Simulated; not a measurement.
# V2Pt, a composed functional: a self-consistent calculation at fixed positions

Program: an electronic-structure code (development build), plane waves with its own PAW datasets. The cell is a known structure type with other elements put in, then strained and with its atoms displaced. It was generated, and needn't be a real material.

## Input

Lengths are in Å, energies in eV and positions fractional. Keys for the starting density, mixing and convergence are left out.

```yaml
crystal:
  lattice:
    - [3.356026, -0.009929, 0.004121]
    - [-1.686612, 2.911718, -0.007296]
    - [0.005532, -0.008114, 4.514592]
  atoms:
    - { symbol: V, position: [0.325177, 0.672016, 0.262442] }
    - { symbol: V, position: [0.657919, 0.312876, 0.764771] }
    - { symbol: Pt, position: [0.98106, 0.989987, 0.021703] }
kpoints:
  mp_grid: { grid: [6, 6, 4], shift: [0.0, 0.5, 0.0] }
magnetization:
  spin_polarized: false
scf:
  occupations: { method: fermi_dirac }
  lower_state_search: "off"
hamiltonian:
  pseudopotentials: { kind: paw }
  xc: { exchange: { slater: 0.54, rpw86: 0.46 }, correlation: pbesol }
basis:
  ecutwfc: 420
```

## Result

- Free energy: -18142.0129 eV per cell, -6047.3376 eV per atom (its zero depends on the PAW datasets)
- Energy extrapolated to zero smearing: -18141.9463 eV per cell
- Valence electrons: 44
- k-points at the start of the run: 72
- Spin: not polarised

Electrons near each atom are the smooth valence density's integral over a sphere (radii in Å: V 1.40, Pt 1.40). The spheres may overlap, only waves up to 11 Å⁻¹ are summed, and the values aren't ionic charges.

| Atom | Electrons |
|---|---|
| V 1 | 13.15 |
| V 2 | 12.97 |
| Pt 3 | 18.10 |

Long-wave Fourier components of the smooth valence density, as its integral over the cell times exp(-iG·r), in electrons:

| h k l | d, Å | Re | Im |
|---|---|---|---|
| 0 0 1 | 4.515 | 14.2 | -1.95 |
| 1 -1 0 | 2.914 | 1.22 | 0.55 |
| 0 1 0 | 2.907 | 3.50 | 0.34 |
| 1 0 0 | 2.899 | 2.23 | 0.80 |
| 1 -1 1 | 2.453 | 20.1 | -1.61 |
| 0 1 -1 | 2.448 | -4.28 | 0.00 |
| 1 -1 -1 | 2.444 | -3.23 | 0.58 |
| 0 1 1 | 2.440 | 21.2 | -1.11 |
| 1 0 1 | 2.440 | -3.68 | 0.26 |
| 1 0 -1 | 2.439 | 20.2 | 3.83 |
| 0 0 2 | 2.257 | -5.41 | 0.12 |
| 1 -1 2 | 1.788 | 10.7 | -2.05 |
| 0 1 -2 | 1.786 | 8.73 | 2.54 |
| 1 0 2 | 1.781 | 9.71 | -1.33 |

This state isn't known to be the ground state.
